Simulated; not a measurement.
# Bi2O2Br2, PBE with spin-orbit coupling: a self-consistent calculation at fixed positions

Program: an electronic-structure code (development build), plane waves with its own PAW datasets. The cell matches entry 9009161 of the Crystallography Open Database, at 1.036 times its volume per atom.

## Input

Lengths are in Å, energies in eV and positions fractional. Keys for the starting density, mixing and convergence are left out.

```yaml
crystal:
  lattice:
    - [3.96270766, 0.0, 0.0]
    - [0.0, 3.96270766, 0.0]
    - [0.0, 0.0, 8.17333753]
  atoms:
    - { symbol: Bi, position: [0.0, 0.5, 0.154] }
    - { symbol: Bi, position: [0.5, 0.0, 0.846] }
    - { symbol: O, position: [0.0, 0.0, 0.0] }
    - { symbol: O, position: [0.5, 0.5, 0.0] }
    - { symbol: Br, position: [0.0, 0.5, 0.653] }
    - { symbol: Br, position: [0.5, 0.0, 0.347] }
kpoints:
  mp_grid: { grid: [5, 5, 3], shift: [0.5, 0.5, 0.0] }
magnetization:
  noncollinear: true
  spin_orbit: true
scf:
  occupations: { method: fermi_dirac, width: 0.0204 }
hamiltonian:
  pseudopotentials: { kind: paw_fr }
  xc: pbe
total_charge: 1
basis:
  ecutwfc: 420
```

## Result

- Free energy: -31586.5407 eV per cell, -5264.4235 eV per atom (its zero depends on the PAW datasets)
- Energy extrapolated to zero smearing: -31586.5370 eV per cell
- Valence electrons: 55
- k-points at the start of the run: 12
- Spin: spinor wavefunctions, with every site's spin moment under 0.01 μB

Electrons near each atom are the smooth valence density's integral over a sphere (radii in Å: Bi 1.40, O 0.95, Br 1.40). The spheres may overlap, only waves up to 11 Å⁻¹ are summed, and the values aren't ionic charges.

| Atom | Electrons |
|---|---|
| Bi 1 | 12.52 |
| Bi 2 | 12.52 |
| O 3 | 5.57 |
| O 4 | 5.57 |
| Br 5 | 5.87 |
| Br 6 | 5.87 |

Long-wave Fourier components of the smooth valence density, as its integral over the cell times exp(-iG·r), in electrons:

| h k l | d, Å | Re | Im |
|---|---|---|---|
| 0 0 1 | 8.173 | 19.6 | 0.00 |
| 0 0 2 | 4.087 | 0.09 | 0.00 |
| 0 1 1 | 3.566 | 0.00 | 8.99 |
| 0 1 -1 | 3.566 | 0.00 | -8.99 |
| 1 0 1 | 3.566 | 0.00 | -8.99 |
| 1 0 -1 | 3.566 | 0.00 | 8.99 |
| 0 1 2 | 2.845 | 0.00 | 18.5 |
| 0 1 -2 | 2.845 | 0.00 | -18.5 |
| 1 0 2 | 2.845 | 0.00 | -18.5 |
| 1 0 -2 | 2.845 | 0.00 | 18.5 |
| 1 1 0 | 2.802 | -10.9 | 0.00 |
| 1 -1 0 | 2.802 | -10.9 | 0.00 |
| 0 0 3 | 2.724 | -1.03 | 0.00 |
| 1 1 1 | 2.651 | 2.90 | 0.00 |

This state isn't known to be the ground state.
